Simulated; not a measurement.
# Sr11S12, PBE: a self-consistent calculation at fixed positions

Program: an electronic-structure code (development build), plane waves with its own PAW datasets. The cell is a crystal's, with a point defect. It was generated, and needn't be a real material.

## Input

Lengths are in Å, energies in eV and positions fractional. Keys for the starting density, mixing and convergence are left out.

```yaml
crystal:
  lattice:
    - [0.0, 6.02983262, 6.02983262]
    - [6.02983262, 0.0, 6.02983262]
    - [9.04474894, 9.04474894, 0.0]
  atoms:
    - { symbol: Sr, position: [0.0, 0.0, 0.333333333] }
    - { symbol: Sr, position: [0.0, 0.0, 0.666666667] }
    - { symbol: Sr, position: [0.0, 0.5, 0.0] }
    - { symbol: Sr, position: [0.0, 0.5, 0.333333333] }
    - { symbol: Sr, position: [0.0, 0.5, 0.666666667] }
    - { symbol: Sr, position: [0.5, 0.0, 0.0] }
    - { symbol: Sr, position: [0.5, 0.0, 0.333333333] }
    - { symbol: Sr, position: [0.5, 0.0, 0.666666667] }
    - { symbol: Sr, position: [0.5, 0.5, 0.0] }
    - { symbol: Sr, position: [0.5, 0.5, 0.333333333] }
    - { symbol: Sr, position: [0.5, 0.5, 0.666666667] }
    - { symbol: S, position: [0.25, 0.25, 0.166666667] }
    - { symbol: S, position: [0.25, 0.25, 0.5] }
    - { symbol: S, position: [0.25, 0.25, 0.833333333], spin: 0.1667 }
    - { symbol: S, position: [0.25, 0.75, 0.166666667], spin: 0.1667 }
    - { symbol: S, position: [0.25, 0.75, 0.5] }
    - { symbol: S, position: [0.25, 0.75, 0.833333333], spin: 0.1667 }
    - { symbol: S, position: [0.75, 0.25, 0.166666667], spin: 0.1667 }
    - { symbol: S, position: [0.75, 0.25, 0.5] }
    - { symbol: S, position: [0.75, 0.25, 0.833333333], spin: 0.1667 }
    - { symbol: S, position: [0.75, 0.75, 0.166666667], spin: 0.1667 }
    - { symbol: S, position: [0.75, 0.75, 0.5] }
    - { symbol: S, position: [0.75, 0.75, 0.833333333] }
kpoints:
  mp_grid: { grid: [3, 3, 2], shift: [0.0, 0.0, 0.5] }
magnetization:
  spin_polarized: true
scf:
  occupations: { method: fermi_dirac, width: 0.0158 }
hamiltonian:
  pseudopotentials: { kind: paw }
  xc: pbe
basis:
  ecutwfc: 420
total_charge: -1
```

## Result

- Free energy: -49850.5341 eV per cell, -2167.4145 eV per atom (its zero depends on the PAW datasets)
- Energy extrapolated to zero smearing: -49850.5299 eV per cell
- Valence electrons: 183
- k-points at the start of the run: 6
- Spin: collinear
- Total spin moment of the cell: about 0.9 μB

Electrons near each atom are the smooth valence density's integral over a sphere (radii in Å: Sr 1.40, S 1.32). The spheres may overlap, only waves up to 11 Å⁻¹ are summed, and the values aren't ionic charges. The spin moments are the program's own, from other spheres that don't overlap.

| Atom | Electrons | Spin moment, μB |
|---|---|---|
| Sr 1 | 8.04 | 0.00 |
| Sr 2 | 8.04 | 0.00 |
| Sr 3 | 8.04 | 0.00 |
| Sr 4 | 8.04 | 0.00 |
| Sr 5 | 8.04 | 0.00 |
| Sr 6 | 8.04 | 0.00 |
| Sr 7 | 8.04 | 0.00 |
| Sr 8 | 8.04 | 0.00 |
| Sr 9 | 8.04 | 0.00 |
| Sr 10 | 8.05 | 0.01 |
| Sr 11 | 8.05 | 0.01 |
| S 12 | 5.38 | 0.01 |
| S 13 | 5.38 | 0.01 |
| S 14 | 5.30 | 0.11 |
| S 15 | 5.30 | 0.11 |
| S 16 | 5.38 | 0.01 |
| S 17 | 5.30 | 0.11 |
| S 18 | 5.30 | 0.11 |
| S 19 | 5.38 | 0.01 |
| S 20 | 5.30 | 0.11 |
| S 21 | 5.30 | 0.11 |
| S 22 | 5.38 | 0.01 |
| S 23 | 5.38 | 0.01 |

Long-wave Fourier components of the smooth valence density, as its integral over the cell times exp(-iG·r), in electrons:

| h k l | d, Å | Re | Im |
|---|---|---|---|
| 0 0 1 | 10.444 | -9.01 | 0.00 |
| 1 1 1 | 7.385 | -8.35 | 0.00 |
| 0 1 1 | 6.963 | -8.14 | 0.00 |
| 1 0 1 | 6.963 | -8.14 | 0.00 |
| 0 1 0 | 6.963 | -8.22 | 0.00 |
| 1 0 0 | 6.963 | -8.22 | 0.00 |
| 1 1 2 | 6.030 | -7.80 | 0.00 |
| 1 1 0 | 6.030 | -7.65 | 0.00 |
| 0 0 2 | 5.222 | -7.36 | 0.00 |
| 0 1 2 | 5.066 | -7.00 | 0.00 |
| 1 0 2 | 5.066 | -7.00 | 0.00 |
| 0 1 -1 | 5.066 | -7.12 | 0.00 |
| 1 0 -1 | 5.066 | -7.12 | 0.00 |
| 1 1 3 | 4.264 | -6.30 | 0.00 |

This state isn't known to be the ground state.
